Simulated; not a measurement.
# BaF6Cr, BLYP +U with spin-orbit coupling: a self-consistent calculation at fixed positions

Program: an electronic-structure code (development build), plane waves with its own PAW datasets. The cell is strained, with displaced atoms. It was generated, and needn't be a real material.

## Input

Lengths are in Å, energies in eV and positions fractional. Keys for the starting density, mixing and convergence are left out.

```yaml
crystal:
  lattice:
    - [3.588868, 2.04894, 2.435786]
    - [-3.592228, 2.139847, 2.360126]
    - [0.077047, -4.307166, 2.503219]
  atoms:
    - { symbol: Ba, position: [0.514083, 0.528531, 0.505161] }
    - { symbol: F, position: [0.265777, 0.873154, 0.266712] }
    - { symbol: F, position: [0.29683, 0.277552, 0.878496] }
    - { symbol: F, position: [0.913153, 0.290018, 0.314443] }
    - { symbol: F, position: [0.735281, 0.079634, 0.686289] }
    - { symbol: F, position: [0.089128, 0.752019, 0.726983] }
    - { symbol: F, position: [0.727639, 0.735855, 0.115258] }
    - { symbol: Cr, position: [0.013564, 0.989922, 0.048492], spin: 3, spin_axis: [0.01546, -0.86449, 0.50242] }
kpoints:
  mp_grid: { grid: [4, 4, 4], shift: [0.0, 0.0, 0.5] }
magnetization:
  noncollinear: true
  spin_orbit: true
scf:
  occupations: { method: fermi_dirac, width: 0.0163 }
hamiltonian:
  pseudopotentials: { kind: paw_fr }
  xc: blyp
  hubbard:
    projectors: all-electron-ortho-atomic
    sites: [{ species: Cr, l: d, u_eff: 3.13 }]
basis:
  ecutwfc: 420
```

## Result

- Free energy: -14227.1529 eV per cell, -1778.3941 eV per atom (its zero depends on the PAW datasets)
- Energy extrapolated to zero smearing: -14227.1529 eV per cell
- Valence electrons: 66
- k-points at the start of the run: 64
- Spin: spinor wavefunctions
- Total spin moment of the cell: about (0.6, 0.3, 1.9) μB

Electrons near each atom are the smooth valence density's integral over a sphere (radii in Å: Ba 1.40, F 0.96, Cr 1.40). The spheres may overlap, only waves up to 11 Å⁻¹ are summed, and the values aren't ionic charges. The spin moments are the program's own, under a smooth weight round each atom that overlaps its neighbours', so an atom can show some of a neighbour's spin and they needn't add up to the total.

| Atom | Electrons | Spin moment (x, y, z), μB |
|---|---|---|
| Ba 1 | 7.36 | 0.00, 0.00, 0.00 |
| F 2 | 6.74 | 0.06, 0.03, 0.20 |
| F 3 | 6.65 | 0.01, 0.00, 0.02 |
| F 4 | 6.68 | 0.01, 0.01, 0.05 |
| F 5 | 6.65 | -0.01, -0.01, -0.04 |
| F 6 | 6.69 | 0.02, 0.01, 0.07 |
| F 7 | 6.72 | 0.05, 0.03, 0.17 |
| Cr 8 | 14.16 | 0.54, 0.30, 1.85 |

Eigenvalues of the Hubbard occupation matrices (spin and orbital together):

- Cr 8 3d: 0.12 0.13 0.16 0.26 0.27 0.34 0.35 0.37 0.97 0.98

Long-wave Fourier components of the smooth valence density, as its integral over the cell times exp(-iG·r), in electrons:

| h k l | d, Å | Re | Im |
|---|---|---|---|
| 0 0 1 | 4.889 | 7.39 | -2.84 |
| 1 0 0 | 4.726 | 12.0 | -0.25 |
| 0 1 0 | 4.702 | 12.1 | 3.45 |
| 0 1 -1 | 3.707 | 7.34 | 3.40 |
| 1 0 -1 | 3.628 | 7.60 | -0.03 |
| 1 -1 0 | 3.589 | 11.0 | -1.14 |
| 1 0 1 | 3.207 | 10.8 | -6.41 |
| 0 1 1 | 3.141 | 13.3 | 0.83 |
| 1 1 0 | 3.126 | 12.8 | 0.36 |
| 1 -1 1 | 2.938 | 17.4 | -4.36 |
| 1 1 -1 | 2.895 | 16.0 | 3.86 |
| 1 -1 -1 | 2.850 | 15.7 | -3.76 |
| 0 0 2 | 2.444 | -6.53 | -5.01 |
| 1 1 1 | 2.432 | -21.3 | -1.13 |

This state isn't known to be the ground state.
